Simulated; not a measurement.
# Sc2Hg2Cu3Pd, PBE +U: a self-consistent calculation at fixed positions

Program: an electronic-structure code (development build), plane waves with its own PAW datasets. The cell is a stack of two films. It was generated, and needn't be a real material.

## Input

Lengths are in Å, energies in eV and positions fractional. Keys for the starting density, mixing and convergence are left out.

```yaml
crystal:
  lattice:
    - [3.519323, -0.076906, 0.014069]
    - [-0.077316, 3.526174, 0.042626]
    - [0.044704, 0.134722, 11.606518]
  atoms:
    - { symbol: Sc, position: [0.662733, 0.955448, 0.075181] }
    - { symbol: Sc, position: [0.679783, 0.981209, 0.370973] }
    - { symbol: Hg, position: [0.138053, 0.428099, 0.225211] }
    - { symbol: Hg, position: [0.176212, 0.417864, 0.512993] }
    - { symbol: Cu, position: [0.088456, 0.765581, 0.709928], spin: 1.0 }
    - { symbol: Cu, position: [0.066847, 0.347523, 0.868914], spin: 1.0 }
    - { symbol: Cu, position: [0.565172, 0.377032, 0.696018], spin: 1.0 }
    - { symbol: Pd, position: [0.591694, 0.881388, 0.864478], spin: 1.0 }
kpoints:
  mp_grid: { grid: [5, 5, 2], shift: [0.5, 0.0, 0.5] }
magnetization:
  spin_polarized: true
scf:
  occupations: { method: fermi_dirac }
hamiltonian:
  pseudopotentials: { kind: paw }
  xc: pbe
  hubbard:
    projectors: all-electron-ortho-atomic
    sites:
      - { species: Cu, l: d, u_eff: 2.39 }
      - { species: Pd, l: d, u_eff: 3.58 }
basis:
  ecutwfc: 420
```

## Result

- Free energy: -58745.6071 eV per cell, -7343.2009 eV per atom (its zero depends on the PAW datasets)
- Energy extrapolated to zero smearing: -58745.5354 eV per cell
- Valence electrons: 137
- k-points at the start of the run: 25
- Spin: collinear, with every site's spin moment under 0.01 μB

Electrons near each atom are the smooth valence density's integral over a sphere (radii in Å: Sc 1.40, Hg 1.40, Cu 1.40, Pd 1.40). The spheres may overlap, only waves up to 11 Å⁻¹ are summed, and the values aren't ionic charges.

| Atom | Electrons |
|---|---|
| Sc 1 | 9.47 |
| Sc 2 | 9.50 |
| Hg 3 | 18.74 |
| Hg 4 | 18.74 |
| Cu 5 | 18.86 |
| Cu 6 | 18.83 |
| Cu 7 | 18.81 |
| Pd 8 | 17.68 |

Long-wave Fourier components of the smooth valence density, as its integral over the cell times exp(-iG·r), in electrons:

| h k l | d, Å | Re | Im |
|---|---|---|---|
| 0 0 1 | 11.604 | -0.81 | 32.5 |
| 0 0 2 | 5.802 | -27.0 | 7.41 |
| 0 0 3 | 3.868 | -13.6 | 2.08 |
| 0 1 0 | 3.523 | -20.0 | -9.57 |
| 1 0 0 | 3.517 | 10.9 | -12.1 |
| 0 1 1 | 3.394 | 8.65 | -1.21 |
| 1 0 1 | 3.374 | -2.65 | 8.87 |
| 1 0 -1 | 3.357 | -1.26 | 14.7 |
| 0 1 -1 | 3.349 | 20.4 | 8.94 |
| 0 1 2 | 3.044 | 12.3 | 7.88 |
| 1 0 2 | 3.019 | -10.7 | 5.27 |
| 1 0 -2 | 2.996 | 2.37 | 0.09 |
| 0 1 -2 | 2.980 | 6.85 | -17.3 |
| 0 0 4 | 2.901 | -1.18 | 17.9 |

This state isn't known to be the ground state.
